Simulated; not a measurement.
# O8W2Co2, PBE: a self-consistent calculation at fixed positions

Program: an electronic-structure code (development build), plane waves with its own PAW datasets. The cell is strained, with displaced atoms. It was generated, and needn't be a real material.

## Input

Lengths are in Å, energies in eV and positions fractional. Keys for the starting density, mixing and convergence are left out.

```yaml
crystal:
  lattice:
    - [4.634595, -0.016189, -0.009684]
    - [-0.019716, 5.694, -0.005675]
    - [-0.010269, -0.004941, 4.894655]
  atoms:
    - { symbol: O, position: [0.256481, 0.369873, 0.391246] }
    - { symbol: O, position: [0.747296, 0.374654, 0.102247] }
    - { symbol: O, position: [0.750972, 0.622855, 0.60372] }
    - { symbol: O, position: [0.259587, 0.61654, 0.894172] }
    - { symbol: W, position: [0.004513, 0.177682, 0.241284] }
    - { symbol: W, position: [0.009099, 0.816769, 0.744855] }
    - { symbol: O, position: [0.221588, 0.111415, 0.937152] }
    - { symbol: O, position: [0.791025, 0.103779, 0.564117] }
    - { symbol: O, position: [0.783147, 0.888807, 0.068425] }
    - { symbol: O, position: [0.225219, 0.892359, 0.429564] }
    - { symbol: Co, position: [0.489944, 0.669048, 0.251549] }
    - { symbol: Co, position: [0.509116, 0.325172, 0.750356] }
kpoints:
  mp_grid: { grid: [4, 3, 4], shift: [0.0, 0.0, 0.5] }
magnetization:
  spin_polarized: false
scf:
  occupations: { method: fermi_dirac }
  lower_state_search: "off"
hamiltonian:
  pseudopotentials: { kind: paw }
  xc: pbe
basis:
  ecutwfc: 420
```

## Result

- Free energy: -35559.8793 eV per cell, -2963.3233 eV per atom (its zero depends on the PAW datasets)
- Energy extrapolated to zero smearing: -35559.7390 eV per cell
- Valence electrons: 110
- k-points at the start of the run: 24
- Spin: not polarised

Electrons near each atom are the smooth valence density's integral over a sphere (radii in Å: O 0.95, W 1.40, Co 1.39). The spheres may overlap, only waves up to 11 Å⁻¹ are summed, and the values aren't ionic charges.

| Atom | Electrons |
|---|---|
| O 1 | 5.81 |
| O 2 | 5.79 |
| O 3 | 5.79 |
| O 4 | 5.78 |
| W 5 | 13.97 |
| W 6 | 13.74 |
| O 7 | 5.82 |
| O 8 | 5.79 |
| O 9 | 5.76 |
| O 10 | 5.80 |
| Co 11 | 16.60 |
| Co 12 | 16.57 |

Long-wave Fourier components of the smooth valence density, as its integral over the cell times exp(-iG·r), in electrons:

| h k l | d, Å | Re | Im |
|---|---|---|---|
| 0 1 0 | 5.694 | -3.47 | -0.40 |
| 0 0 1 | 4.895 | 0.27 | -0.41 |
| 1 0 0 | 4.635 | -5.35 | -1.05 |
| 0 1 -1 | 3.715 | -5.16 | -0.79 |
| 0 1 1 | 3.708 | 4.61 | -1.32 |
| 1 -1 0 | 3.607 | 22.1 | -0.41 |
| 1 1 0 | 3.582 | 24.2 | -0.04 |
| 1 0 -1 | 3.372 | 1.55 | -0.16 |
| 1 0 1 | 3.358 | -1.54 | -0.01 |
| 1 -1 -1 | 2.906 | -33.2 | 1.52 |
| 1 -1 1 | 2.901 | 33.8 | -0.61 |
| 1 1 -1 | 2.897 | 32.1 | -0.15 |
| 1 1 1 | 2.885 | -32.4 | -0.20 |
| 0 2 0 | 2.847 | -18.4 | -0.73 |

This state isn't known to be the ground state.
